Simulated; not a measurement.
# Zn2Co2O3Se2, a composed functional: a self-consistent calculation at fixed positions

Program: an electronic-structure code (development build), plane waves with its own PAW datasets. The cell is a known structure type with other elements put in, at an estimated volume. It was generated, and needn't be a real material.

## Input

Lengths are in Å, energies in eV and positions fractional. Keys for the starting density, mixing and convergence are left out.

```yaml
crystal:
  lattice:
    - [0.0, 3.702938, 0.0]
    - [3.702938, 0.0, 0.0]
    - [1.851469, 1.851469, -8.38236]
  atoms:
    - { symbol: Zn, position: [0.68311, 0.68311, 0.63378] }
    - { symbol: Zn, position: [0.31689, 0.31689, 0.36622] }
    - { symbol: Co, position: [0.0, 0.5, 0.0] }
    - { symbol: Co, position: [0.5, 0.0, 0.0] }
    - { symbol: O, position: [0.25, 0.75, 0.5] }
    - { symbol: O, position: [0.75, 0.25, 0.5] }
    - { symbol: O, position: [0.5, 0.5, 0.0] }
    - { symbol: Se, position: [0.09517, 0.09517, 0.80966] }
    - { symbol: Se, position: [0.90483, 0.90483, 0.19034] }
kpoints:
  mp_grid: { grid: [5, 5, 2], shift: [0.0, 0.0, 0.5] }
magnetization:
  spin_polarized: false
scf:
  occupations: { method: cold, width: 0.1348 }
  lower_state_search: "off"
hamiltonian:
  pseudopotentials: { kind: paw }
  xc: { exchange: rpbe, correlation: lyp }
basis:
  ecutwfc: 420
```

## Result

- Free energy: -29567.3071 eV per cell, -3285.2563 eV per atom (its zero depends on the PAW datasets)
- Energy extrapolated to zero smearing: -29567.3070 eV per cell
- Valence electrons: 108
- k-points at the start of the run: 15
- Spin: not polarised

Electrons near each atom are the smooth valence density's integral over a sphere (radii in Å: Zn 1.40, Co 1.39, O 0.95, Se 1.40). The spheres may overlap, only waves up to 11 Å⁻¹ are summed, and the values aren't ionic charges.

| Atom | Electrons |
|---|---|
| Zn 1 | 11.06 |
| Zn 2 | 11.06 |
| Co 3 | 17.57 |
| Co 4 | 17.57 |
| O 5 | 5.56 |
| O 6 | 5.56 |
| O 7 | 5.84 |
| Se 8 | 15.15 |
| Se 9 | 15.15 |

Long-wave Fourier components of the smooth valence density, as its integral over the cell times exp(-iG·r), in electrons:

| h k l | d, Å | Re | Im |
|---|---|---|---|
| 0 0 1 | 8.382 | 22.5 | 0.00 |
| 0 0 2 | 4.191 | 23.4 | 0.00 |
| 0 1 0 | 3.616 | 7.70 | 0.00 |
| 0 1 1 | 3.616 | 7.70 | 0.00 |
| 1 0 0 | 3.616 | 7.70 | 0.00 |
| 1 0 1 | 3.616 | 7.70 | 0.00 |
| 0 1 2 | 3.087 | 6.82 | 0.00 |
| 0 1 -1 | 3.087 | 6.82 | 0.00 |
| 1 0 2 | 3.087 | 6.82 | 0.00 |
| 1 0 -1 | 3.087 | 6.82 | 0.00 |
| 0 0 3 | 2.794 | 14.2 | 0.00 |
| 1 1 1 | 2.618 | 7.78 | 0.00 |
| 1 -1 0 | 2.618 | 7.78 | 0.00 |
| 1 1 0 | 2.499 | -14.2 | 0.00 |

This state isn't known to be the ground state.
